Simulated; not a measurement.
# H4Ti2Ni2, LDA: a self-consistent calculation at fixed positions

Program: an electronic-structure code (development build), plane waves with its own PAW datasets. The cell is a known structure type with other elements put in, then strained and with its atoms displaced. It was generated, and needn't be a real material.

## Input

Lengths are in Å, energies in eV and positions fractional. Keys for the starting density, mixing and convergence are left out.

```yaml
crystal:
  lattice:
    - [4.761849, -0.075146, -0.123336]
    - [-0.657488, 4.644203, 0.099991]
    - [-0.074269, 0.051627, 2.908191]
  atoms:
    - { symbol: H, position: [0.997348, 0.004397, 0.01381] }
    - { symbol: Ti, position: [0.275673, 0.22934, 0.50818] }
    - { symbol: Ti, position: [0.72341, 0.772226, 0.500607] }
    - { symbol: H, position: [0.499459, 0.000866, 0.998692] }
    - { symbol: H, position: [0.997147, 0.499707, 0.490451] }
    - { symbol: H, position: [0.501819, 0.507204, 0.985889] }
    - { symbol: Ni, position: [0.200418, 0.731958, 0.996443] }
    - { symbol: Ni, position: [0.804446, 0.255865, 0.000304] }
kpoints:
  mp_grid: { grid: [4, 4, 6], shift: [0.5, 0.0, 0.5] }
magnetization:
  spin_polarized: false
scf:
  occupations: { method: gaussian, width: 0.0378 }
  lower_state_search: "off"
hamiltonian:
  pseudopotentials: { kind: paw }
  xc: lda
basis:
  ecutwfc: 420
```

## Result

- Free energy: -16512.7323 eV per cell, -2064.0915 eV per atom (its zero depends on the PAW datasets)
- Energy extrapolated to zero smearing: -16512.7301 eV per cell
- Valence electrons: 64
- k-points at the start of the run: 48
- Spin: not polarised

Electrons near each atom are the smooth valence density's integral over a sphere (radii in Å: H 0.66, Ti 1.40, Ni 1.38). The spheres may overlap, only waves up to 11 Å⁻¹ are summed, and the values aren't ionic charges.

| Atom | Electrons |
|---|---|
| H 1 | 0.72 |
| Ti 2 | 11.05 |
| Ti 3 | 11.06 |
| H 4 | 0.68 |
| H 5 | 0.64 |
| H 6 | 0.65 |
| Ni 7 | 17.95 |
| Ni 8 | 18.01 |

Long-wave Fourier components of the smooth valence density, as its integral over the cell times exp(-iG·r), in electrons:

| h k l | d, Å | Re | Im |
|---|---|---|---|
| 1 0 0 | 4.701 | 7.13 | -0.13 |
| 0 1 0 | 4.631 | 0.19 | -0.09 |
| 1 -1 0 | 3.587 | -12.6 | 1.70 |
| 1 1 0 | 3.071 | 10.5 | 0.56 |
| 0 0 1 | 2.904 | 13.9 | 0.65 |
| 1 0 -1 | 2.522 | 8.32 | 0.00 |
| 0 1 1 | 2.500 | -2.43 | -0.12 |
| 0 1 -1 | 2.423 | -2.35 | -0.02 |
| 1 0 1 | 2.422 | 9.23 | -0.23 |
| 2 0 0 | 2.350 | -27.8 | 0.54 |
| 1 -1 -1 | 2.329 | -32.8 | 1.08 |
| 0 2 0 | 2.316 | -32.2 | -1.76 |
| 2 -1 0 | 2.240 | -17.4 | 0.83 |
| 1 -2 0 | 2.217 | 0.53 | 0.43 |

This state isn't known to be the ground state.
